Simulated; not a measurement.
# Se4Nb2Na2, PBE: a self-consistent calculation at fixed positions

Program: an electronic-structure code (development build), plane waves with its own PAW datasets. The cell is a slab in vacuum. It was generated, and needn't be a real material.

## Input

Lengths are in Å, energies in eV and positions fractional. Keys for the starting density, mixing and convergence are left out.

```yaml
crystal:
  lattice:
    - [15.542593, 0.0, 0.0]
    - [0.101466, 3.466304, 0.0]
    - [0.0, 0.0, 19.10867072]
  atoms:
    - { symbol: Se, position: [0.140505, 0.424224, 0.44763804] }
    - { symbol: Se, position: [0.641004, 0.903115, 0.49785184] }
    - { symbol: Se, position: [0.360273, 0.42716, 0.44482424] }
    - { symbol: Se, position: [0.86096, 0.907224, 0.50153407] }
    - { symbol: Nb, position: [0.250005, 0.403651, 0.54997664] }
    - { symbol: Nb, position: [0.750768, 0.417523, 0.55517576] }
    - { symbol: Na, position: [0.000275, 0.415294, 0.55060066] }
    - { symbol: Na, position: [0.49849, 0.411585, 0.55272552] }
kpoints:
  mp_grid: { grid: [2, 5, 1], shift: [0.0, 0.0, 0.0] }
magnetization:
  spin_polarized: false
scf:
  occupations: { method: methfessel_paxton, width: 0.0651 }
  lower_state_search: "off"
hamiltonian:
  pseudopotentials: { kind: paw }
  xc: pbe
efield:
  axis: 3
  dipole_correction: true
  amplitude: -0.217
basis:
  ecutwfc: 420
```

## Result

- Free energy: -33952.0867 eV per cell, -4244.0108 eV per atom (its zero depends on the PAW datasets)
- Energy extrapolated to zero smearing: -33952.0829 eV per cell
- Valence electrons: 108
- k-points at the start of the run: 6
- Spin: not polarised

Electrons near each atom are the smooth valence density's integral over a sphere (radii in Å: Se 1.40, Nb 1.40, Na 1.40). The spheres may overlap, only waves up to 11 Å⁻¹ are summed, and the values aren't ionic charges.

| Atom | Electrons |
|---|---|
| Se 1 | 14.77 |
| Se 2 | 14.97 |
| Se 3 | 14.74 |
| Se 4 | 15.00 |
| Nb 5 | 10.97 |
| Nb 6 | 11.11 |
| Na 7 | 8.22 |
| Na 8 | 8.20 |

Long-wave Fourier components of the smooth valence density, as the integral over the cell of the density times exp(-iG·r), in electrons:

| h k l | d, Å | Re | Im |
|---|---|---|---|
| 0 0 1 | 19.109 | -102 | 3.28 |
| 1 0 0 | 15.536 | 0.15 | -0.07 |
| 1 0 1 | 12.055 | -8.54 | -0.81 |
| 1 0 -1 | 12.055 | 8.05 | -1.47 |
| 0 0 2 | 9.554 | 87.3 | -5.68 |
| 1 0 2 | 8.139 | 15.5 | 3.91 |
| 1 0 -2 | 8.139 | -14.5 | 5.13 |
| 2 0 0 | 7.768 | -17.9 | 0.33 |
| 2 0 1 | 7.196 | 16.6 | -0.61 |
| 2 0 -1 | 7.196 | 16.9 | 0.15 |
| 0 0 3 | 6.370 | -65.8 | 6.89 |
| 2 0 2 | 6.027 | -13.3 | 0.16 |
| 2 0 -2 | 6.027 | -14.1 | -0.25 |
| 1 0 3 | 5.894 | -19.9 | -8.56 |

This state isn't known to be the ground state.
